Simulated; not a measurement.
# Hf2S6Sc2, PBEsol with spin-orbit coupling: a self-consistent calculation at fixed positions

Program: an electronic-structure code (development build), plane waves with its own PAW datasets. The cell is a known structure type with other elements put in, at an estimated volume. It was generated, and needn't be a real material.

## Input

Lengths are in Å, energies in eV and positions fractional. Keys for the starting density, mixing and convergence are left out.

```yaml
crystal:
  lattice:
    - [6.535785, 0.0, 0.0]
    - [-3.267892, 5.660156, 0.0]
    - [0.0, 0.0, 5.588009]
  atoms:
    - { symbol: Hf, position: [0.6667, 0.3333, 0.25] }
    - { symbol: Hf, position: [0.3334, 0.6667, 0.75] }
    - { symbol: S, position: [0.1667, 0.8333, 0.25] }
    - { symbol: S, position: [0.3334, 0.1667, 0.75] }
    - { symbol: S, position: [0.1667, 0.3334, 0.25] }
    - { symbol: S, position: [0.8333, 0.1667, 0.75] }
    - { symbol: S, position: [0.6666, 0.8333, 0.25] }
    - { symbol: S, position: [0.8333, 0.6666, 0.75] }
    - { symbol: Sc, position: [0.0, 0.0, 0.5] }
    - { symbol: Sc, position: [0.0, 0.0, 0.0] }
kpoints:
  mp_grid: { grid: [3, 3, 3], shift: [0.0, 0.0, 0.0] }
magnetization:
  noncollinear: true
  spin_orbit: true
scf:
  occupations: { method: fermi_dirac }
hamiltonian:
  pseudopotentials: { kind: paw_fr }
  xc: pbesol
basis:
  ecutwfc: 420
```

## Result

- Free energy: -40769.2356 eV per cell, -4076.9236 eV per atom (its zero depends on the PAW datasets)
- Energy extrapolated to zero smearing: -40769.1185 eV per cell
- Valence electrons: 110
- k-points at the start of the run: 8
- Spin: spinor wavefunctions, with every site's spin moment under 0.01 μB

Electrons near each atom are the smooth valence density's integral over a sphere (radii in Å: Hf 1.40, S 1.32, Sc 1.40). The spheres may overlap, only waves up to 11 Å⁻¹ are summed, and the values aren't ionic charges.

| Atom | Electrons |
|---|---|
| Hf 1 | 23.36 |
| Hf 2 | 23.36 |
| S 3 | 5.38 |
| S 4 | 5.38 |
| S 5 | 5.38 |
| S 6 | 5.38 |
| S 7 | 5.38 |
| S 8 | 5.38 |
| Sc 9 | 10.48 |
| Sc 10 | 10.48 |

Long-wave Fourier components of the smooth valence density, as its integral over the cell times exp(-iG·r), in electrons:

| h k l | d, Å | Re | Im |
|---|---|---|---|
| 0 1 0 | 5.660 | 0.63 | 0.00 |
| 1 0 0 | 5.660 | 0.62 | 0.01 |
| 1 -1 0 | 5.660 | 0.62 | 0.01 |
| 0 1 1 | 3.977 | -28.0 | 0.00 |
| 0 1 -1 | 3.977 | 28.0 | 0.00 |
| 1 0 1 | 3.977 | 28.0 | -0.01 |
| 1 0 -1 | 3.977 | -28.0 | 0.01 |
| 1 -1 1 | 3.977 | -28.0 | 0.01 |
| 1 -1 -1 | 3.977 | 28.0 | -0.01 |
| 1 1 0 | 3.268 | 43.8 | -0.01 |
| 1 -2 0 | 3.268 | 43.8 | -0.01 |
| 2 -1 0 | 3.268 | 43.8 | -0.02 |
| 0 2 0 | 2.830 | -11.4 | 0.00 |
| 2 0 0 | 2.830 | -11.4 | 0.01 |

This state isn't known to be the ground state.
